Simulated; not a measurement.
# Tb4Pt4Ga4, a composed functional: a self-consistent calculation at fixed positions

Program: an electronic-structure code (development build), plane waves with its own PAW datasets. The cell is disordered. It was generated, and needn't be a real material.

## Input

Lengths are in Å, energies in eV and positions fractional. Keys for the starting density, mixing and convergence are left out.

```yaml
crystal:
  lattice:
    - [6.118918, -0.562845, 0.660266]
    - [0.885751, 6.609576, 0.188429]
    - [0.800113, -0.267583, 6.55605]
  atoms:
    - { symbol: Tb, position: [0.598036, 0.502079, 0.376676] }
    - { symbol: Tb, position: [0.113522, 0.384418, 0.664978] }
    - { symbol: Tb, position: [0.62439, 0.671433, 0.834709] }
    - { symbol: Tb, position: [0.129622, 0.685599, 0.270269] }
    - { symbol: Pt, position: [0.885009, 0.014249, 0.609821] }
    - { symbol: Pt, position: [0.983592, 0.303, 0.105195] }
    - { symbol: Pt, position: [0.23552, 0.109054, 0.305743] }
    - { symbol: Pt, position: [0.072063, 0.795068, 0.855697] }
    - { symbol: Ga, position: [0.589566, 0.89679, 0.207482] }
    - { symbol: Ga, position: [0.600255, 0.224948, 0.044118] }
    - { symbol: Ga, position: [0.387501, 0.900255, 0.569347] }
    - { symbol: Ga, position: [0.306661, 0.087422, 0.899759] }
kpoints:
  mp_grid: { grid: [3, 3, 3], shift: [0.0, 0.0, 0.0] }
magnetization:
  spin_polarized: false
scf:
  occupations: { method: fermi_dirac, width: 0.1 }
hamiltonian:
  pseudopotentials: { kind: paw }
  xc: { exchange: r2scan, correlation: pbe }
basis:
  ecutwfc: 500
```

## Result

- Free energy: -105102.0566 eV per cell, -8758.5047 eV per atom (its zero depends on the PAW datasets)
- Energy extrapolated to zero smearing: -105101.7933 eV per cell
- Valence electrons: 200
- k-points at the start of the run: 14
- Spin: not polarised

Electrons near each atom are the smooth valence density's integral over a sphere (radii in Å: Tb 1.40, Pt 1.40, Ga 1.40). The spheres may overlap, only waves up to 11 Å⁻¹ are summed, and the values aren't ionic charges.

| Atom | Electrons |
|---|---|
| Tb 1 | 16.89 |
| Tb 2 | 16.85 |
| Tb 3 | 16.79 |
| Tb 4 | 16.80 |
| Pt 5 | 16.94 |
| Pt 6 | 17.09 |
| Pt 7 | 17.26 |
| Pt 8 | 17.10 |
| Ga 9 | 12.28 |
| Ga 10 | 12.19 |
| Ga 11 | 12.35 |
| Ga 12 | 12.34 |

Long-wave Fourier components of the smooth valence density, as its integral over the cell times exp(-iG·r), in electrons:

| h k l | d, Å | Re | Im |
|---|---|---|---|
| 0 1 0 | 6.665 | 15.2 | 4.09 |
| 0 0 1 | 6.434 | 4.05 | -4.25 |
| 1 0 0 | 6.009 | 9.66 | -17.5 |
| 1 0 1 | 5.001 | -2.40 | 18.4 |
| 0 1 -1 | 4.644 | 12.7 | -13.1 |
| 0 1 1 | 4.614 | -11.5 | -1.64 |
| 1 1 0 | 4.565 | -8.26 | -24.8 |
| 1 -1 0 | 4.367 | 1.44 | -4.32 |
| 1 1 1 | 4.063 | -12.3 | 0.88 |
| 1 0 -1 | 3.961 | 2.26 | -5.07 |
| 1 -1 1 | 3.940 | -21.1 | 2.23 |
| 1 1 -1 | 3.456 | -5.54 | 6.65 |
| 1 -1 -1 | 3.357 | -2.83 | -26.8 |
| 0 2 0 | 3.332 | -6.28 | -0.62 |

This state isn't known to be the ground state.
